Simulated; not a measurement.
# AuN6Sm3, PBE: a self-consistent calculation at fixed positions

Program: an electronic-structure code (development build), plane waves with its own PAW datasets. The cell is a known structure type with other elements put in, then strained and with its atoms displaced. It was generated, and needn't be a real material.

## Input

Lengths are in Å, energies in eV and positions fractional. Keys for the starting density, mixing and convergence are left out.

```yaml
crystal:
  lattice:
    - [3.825091, -0.003646, 0.004477]
    - [-0.08841, 5.748581, 0.020639]
    - [-1.622444, -0.113825, 7.179306]
  atoms:
    - { symbol: Au, position: [0.995769, 0.993287, 0.008565] }
    - { symbol: "N", position: [0.117148, 0.820367, 0.784345] }
    - { symbol: "N", position: [0.836138, 0.218569, 0.204482] }
    - { symbol: "N", position: [0.158721, 0.304242, 0.872978] }
    - { symbol: "N", position: [0.852751, 0.688831, 0.121621] }
    - { symbol: Sm, position: [0.999252, 0.99111, 0.510764] }
    - { symbol: Sm, position: [0.360629, 0.463523, 0.243208] }
    - { symbol: Sm, position: [0.610081, 0.518931, 0.768276] }
    - { symbol: "N", position: [0.515797, 0.738672, 0.476852] }
    - { symbol: "N", position: [0.513703, 0.260987, 0.526318] }
kpoints:
  mp_grid: { grid: [5, 3, 3], shift: [0.0, 0.0, 0.0] }
magnetization:
  spin_polarized: false
scf:
  occupations: { method: fermi_dirac }
  lower_state_search: "off"
hamiltonian:
  pseudopotentials: { kind: paw }
  xc: pbe
basis:
  ecutwfc: 420
```

## Result

- Free energy: -40175.7367 eV per cell, -4017.5737 eV per atom (its zero depends on the PAW datasets)
- Energy extrapolated to zero smearing: -40174.9307 eV per cell
- Valence electrons: 97
- k-points at the start of the run: 23
- Spin: not polarised

Electrons near each atom are the smooth valence density's integral over a sphere (radii in Å: Au 1.40, N 1.02, Sm 1.40). The spheres may overlap, only waves up to 11 Å⁻¹ are summed, and the values aren't ionic charges.

| Atom | Electrons |
|---|---|
| Au 1 | 18.00 |
| N 2 | 4.69 |
| N 3 | 4.63 |
| N 4 | 4.58 |
| N 5 | 4.61 |
| Sm 6 | 13.79 |
| Sm 7 | 13.80 |
| Sm 8 | 13.74 |
| N 9 | 4.65 |
| N 10 | 4.66 |

Long-wave Fourier components of the smooth valence density, as its integral over the cell times exp(-iG·r), in electrons:

| h k l | d, Å | Re | Im |
|---|---|---|---|
| 0 0 1 | 7.182 | 5.14 | 0.23 |
| 0 1 0 | 5.748 | 2.68 | -0.43 |
| 0 1 -1 | 4.515 | 5.45 | -1.20 |
| 0 1 1 | 4.461 | -4.28 | 0.60 |
| 1 0 0 | 3.731 | 10.7 | 0.35 |
| 1 0 -1 | 3.655 | 18.1 | 0.91 |
| 0 0 2 | 3.591 | 3.99 | -2.00 |
| 1 -1 0 | 3.157 | 36.7 | -1.40 |
| 1 1 0 | 3.103 | 31.0 | 3.08 |
| 1 -1 -1 | 3.101 | -7.36 | -2.28 |
| 1 1 -1 | 3.068 | -11.7 | -2.06 |
| 0 1 -2 | 3.063 | 34.1 | 5.57 |
| 1 0 1 | 3.049 | 9.35 | -0.23 |
| 0 1 2 | 3.029 | 35.6 | -1.10 |

This state isn't known to be the ground state.
